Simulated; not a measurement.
# CdTiO3, B3LYP: a self-consistent calculation at fixed positions

Program: an electronic-structure code (development build), plane waves with its own PAW datasets. The cell is strained, with displaced atoms. It was generated, and needn't be a real material.

## Input

Lengths are in Å, energies in eV and positions fractional. Keys for the starting density, mixing and convergence are left out.

```yaml
crystal:
  lattice:
    - [3.792564, 0.005372, -0.002264]
    - [0.005372, 3.788409, -0.004425]
    - [-0.002264, -0.004425, 3.793477]
  atoms:
    - { symbol: Cd, position: [0.98806, 0.996206, 0.00635] }
    - { symbol: Ti, position: [0.509901, 0.503941, 0.48614], spin: 1.0 }
    - { symbol: O, position: [0.012777, 0.025919, 0.485794] }
    - { symbol: O, position: [0.485083, 0.004891, 0.002115] }
    - { symbol: O, position: [0.999037, 0.49102, 0.992771] }
kpoints:
  mp_grid: { grid: [3, 3, 3], shift: [0, 0, 0] }
magnetization:
  spin_polarized: true
scf:
  occupations: { method: fermi_dirac }
hamiltonian:
  pseudopotentials: { kind: paw }
  xc: b3lyp
basis:
  ecutwfc: 420
```

## Result

The hybrid ran on the mesh above. Its free energy and density were then corrected to a 5×5×5 mesh, by adding the change that a BLYP run showed between the two meshes.

- Free energy: -12473.9212 eV per cell, -2494.7842 eV per atom (its zero depends on the PAW datasets)
- Valence electrons: 50
- k-points at the start of the run: 14
- Spin: collinear
- Total spin moment of the cell: about 1.9 μB

Electrons near each atom are the smooth valence density's integral over a sphere (radii in Å: Cd 1.40, Ti 1.40, O 0.95). The spheres may overlap, only waves up to 11 Å⁻¹ are summed, and the values aren't ionic charges. The spin moments are the program's own, from other spheres that don't overlap.

| Atom | Electrons | Spin moment, μB |
|---|---|---|
| Cd 1 | 20.61 | 0.03 |
| Ti 2 | 10.31 | 1.66 |
| O 3 | 5.80 | 0.05 |
| O 4 | 5.80 | 0.04 |
| O 5 | 5.80 | 0.04 |

Long-wave Fourier components of the smooth valence density, as its integral over the cell times exp(-iG·r), in electrons:

| h k l | d, Å | Re | Im |
|---|---|---|---|
| 0 0 1 | 3.793 | 11.9 | -1.63 |
| 1 0 0 | 3.793 | 11.8 | 0.82 |
| 0 1 0 | 3.788 | 11.8 | -0.70 |
| 1 1 0 | 2.684 | 14.6 | -0.87 |
| 0 1 -1 | 2.684 | 14.8 | 0.98 |
| 1 0 -1 | 2.684 | 14.7 | 0.51 |
| 1 0 1 | 2.680 | 14.7 | 0.46 |
| 0 1 1 | 2.678 | 14.7 | -0.05 |
| 1 -1 0 | 2.676 | 14.7 | 0.41 |
| 1 1 -1 | 2.194 | -5.29 | 3.18 |
| 1 1 1 | 2.188 | -5.41 | 0.61 |
| 1 -1 1 | 2.188 | -5.37 | -1.10 |
| 1 -1 -1 | 2.186 | -5.40 | 1.49 |
| 0 0 2 | 1.897 | 21.7 | 0.82 |

This state isn't known to be the ground state. A hybrid can settle in a wrong state on a partly filled d or f shell, so these values are doubtful.
